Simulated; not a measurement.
# Ge8Zr4, PBE: a self-consistent calculation at fixed positions

Program: an electronic-structure code (development build), plane waves with its own PAW datasets. The cell is strained, with displaced atoms. It was generated, and needn't be a real material.

## Input

Lengths are in Å, energies in eV and positions fractional. Keys for the starting density, mixing and convergence are left out.

```yaml
crystal:
  lattice:
    - [3.733983, -0.109795, -0.099561]
    - [2.083942, -7.63297, 0.035274]
    - [0.197614, 0.085437, -7.661079]
  atoms:
    - { symbol: Ge, position: [0.721371, 0.504675, 0.381992] }
    - { symbol: Ge, position: [0.759759, 0.494364, 0.885597] }
    - { symbol: Ge, position: [0.249459, 0.500601, 0.104071] }
    - { symbol: Ge, position: [0.254471, 0.493479, 0.61494] }
    - { symbol: Zr, position: [0.093834, 0.781774, 0.373809] }
    - { symbol: Zr, position: [0.101501, 0.802888, 0.898441] }
    - { symbol: Zr, position: [0.902735, 0.214935, 0.131561] }
    - { symbol: Zr, position: [0.919837, 0.202975, 0.611442] }
    - { symbol: Ge, position: [0.432123, 0.135514, 0.385015] }
    - { symbol: Ge, position: [0.464921, 0.111038, 0.874776] }
    - { symbol: Ge, position: [0.562271, 0.887976, 0.124277] }
    - { symbol: Ge, position: [0.537553, 0.897604, 0.619724] }
kpoints:
  mp_grid: { grid: [5, 3, 3], shift: [0.0, 0.0, 0.5] }
magnetization:
  spin_polarized: false
scf:
  occupations: { method: fermi_dirac }
  lower_state_search: "off"
hamiltonian:
  pseudopotentials: { kind: paw }
  xc: pbe
basis:
  ecutwfc: 420
```

## Result

- Free energy: -51101.0263 eV per cell, -4258.4189 eV per atom (its zero depends on the PAW datasets)
- Energy extrapolated to zero smearing: -51100.9691 eV per cell
- Valence electrons: 160
- k-points at the start of the run: 23
- Spin: not polarised

Electrons near each atom are the smooth valence density's integral over a sphere (radii in Å: Ge 1.40, Zr 1.40). The spheres may overlap, only waves up to 11 Å⁻¹ are summed, and the values aren't ionic charges.

| Atom | Electrons |
|---|---|
| Ge 1 | 13.12 |
| Ge 2 | 13.08 |
| Ge 3 | 13.14 |
| Ge 4 | 13.05 |
| Zr 5 | 10.12 |
| Zr 6 | 10.16 |
| Zr 7 | 10.13 |
| Zr 8 | 10.22 |
| Ge 9 | 13.27 |
| Ge 10 | 13.18 |
| Ge 11 | 13.27 |
| Ge 12 | 13.20 |

Long-wave Fourier components of the smooth valence density, as its integral over the cell times exp(-iG·r), in electrons:

| h k l | d, Å | Re | Im |
|---|---|---|---|
| 0 0 1 | 7.651 | 0.07 | -1.41 |
| 0 1 0 | 7.567 | -2.29 | -2.56 |
| 0 1 -1 | 5.448 | -1.47 | 1.04 |
| 0 1 1 | 5.315 | 1.03 | 4.54 |
| 0 0 2 | 3.826 | 11.6 | 0.03 |
| 0 2 0 | 3.783 | 22.7 | 0.77 |
| 1 1 0 | 3.668 | -16.4 | 1.14 |
| 1 0 0 | 3.569 | -17.9 | -1.01 |
| 0 1 -2 | 3.449 | -5.05 | 2.43 |
| 0 2 -1 | 3.425 | 3.24 | -2.19 |
| 0 1 2 | 3.381 | -2.61 | -1.06 |
| 1 1 1 | 3.369 | 0.27 | -0.42 |
| 0 2 1 | 3.359 | 1.28 | 8.73 |
| 1 0 1 | 3.307 | 3.13 | 1.34 |

This state isn't known to be the ground state.
